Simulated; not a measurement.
# Ho2Pt6, r2SCAN: a self-consistent calculation at fixed positions

Program: an electronic-structure code (development build), plane waves with its own PAW datasets. The cell is strained, with displaced atoms. It was generated, and needn't be a real material.

## Input

Lengths are in Å, energies in eV and positions fractional. Keys for the starting density, mixing and convergence are left out.

```yaml
crystal:
  lattice:
    - [8.372752, -0.003286, 0.011964]
    - [-0.001643, 4.148233, -0.004851]
    - [0.005982, -0.004851, 4.161874]
  atoms:
    - { symbol: Ho, position: [0.983083, 0.995721, 0.001549], spin: 4.0 }
    - { symbol: Ho, position: [0.521167, 0.968953, 0.019084], spin: 4.0 }
    - { symbol: Pt, position: [0.993241, 0.463933, 0.520438] }
    - { symbol: Pt, position: [0.517541, 0.512185, 0.473219] }
    - { symbol: Pt, position: [0.25091, 0.976606, 0.500202] }
    - { symbol: Pt, position: [0.754267, 0.025034, 0.483783] }
    - { symbol: Pt, position: [0.254676, 0.498393, 0.035162] }
    - { symbol: Pt, position: [0.75692, 0.512467, 0.018188] }
kpoints:
  mp_grid: { grid: [2, 4, 4], shift: [0.5, 0.0, 0.5] }
magnetization:
  spin_polarized: true
scf:
  occupations: { method: fermi_dirac }
hamiltonian:
  pseudopotentials: { kind: paw }
  xc: r2scan
basis:
  ecutwfc: 500
```

## Result

- Free energy: -97892.2326 eV per cell, -12236.5291 eV per atom (its zero depends on the PAW datasets)
- Energy extrapolated to zero smearing: -97892.1507 eV per cell
- Valence electrons: 150
- k-points at the start of the run: 16
- Spin: collinear
- Total spin moment of the cell: about 8.1 μB

Electrons near each atom are the smooth valence density's integral over a sphere (radii in Å: Ho 1.40, Pt 1.40). The spheres may overlap, only waves up to 11 Å⁻¹ are summed, and the values aren't ionic charges. The spin moments are the program's own, from other spheres that don't overlap.

| Atom | Electrons | Spin moment, μB |
|---|---|---|
| Ho 1 | 18.98 | 3.97 |
| Ho 2 | 18.99 | 3.97 |
| Pt 3 | 17.01 | 0.00 |
| Pt 4 | 17.02 | 0.01 |
| Pt 5 | 16.88 | 0.00 |
| Pt 6 | 17.12 | 0.00 |
| Pt 7 | 16.89 | 0.00 |
| Pt 8 | 17.12 | 0.01 |

Long-wave Fourier components of the smooth valence density, as its integral over the cell times exp(-iG·r), in electrons:

| h k l | d, Å | Re | Im |
|---|---|---|---|
| 1 0 0 | 8.373 | 0.74 | 7.19 |
| 2 0 0 | 4.186 | 3.62 | 0.23 |
| 0 0 1 | 4.162 | 4.69 | -8.60 |
| 0 1 0 | 4.148 | 4.63 | 2.35 |
| 1 0 1 | 3.731 | 0.35 | 7.51 |
| 1 0 -1 | 3.723 | -0.48 | -3.47 |
| 1 -1 0 | 3.718 | -1.66 | 8.17 |
| 1 1 0 | 3.716 | 2.97 | -4.76 |
| 2 0 1 | 2.956 | 4.44 | 4.18 |
| 2 -1 0 | 2.948 | 3.82 | -0.64 |
| 2 0 -1 | 2.947 | 5.65 | -0.98 |
| 2 1 0 | 2.946 | 5.79 | 0.56 |
| 0 1 -1 | 2.942 | 4.16 | 4.10 |
| 0 1 1 | 2.935 | 5.48 | 6.55 |

This state isn't known to be the ground state. An open f shell has many self-consistent states, and a run often ends in a higher one.
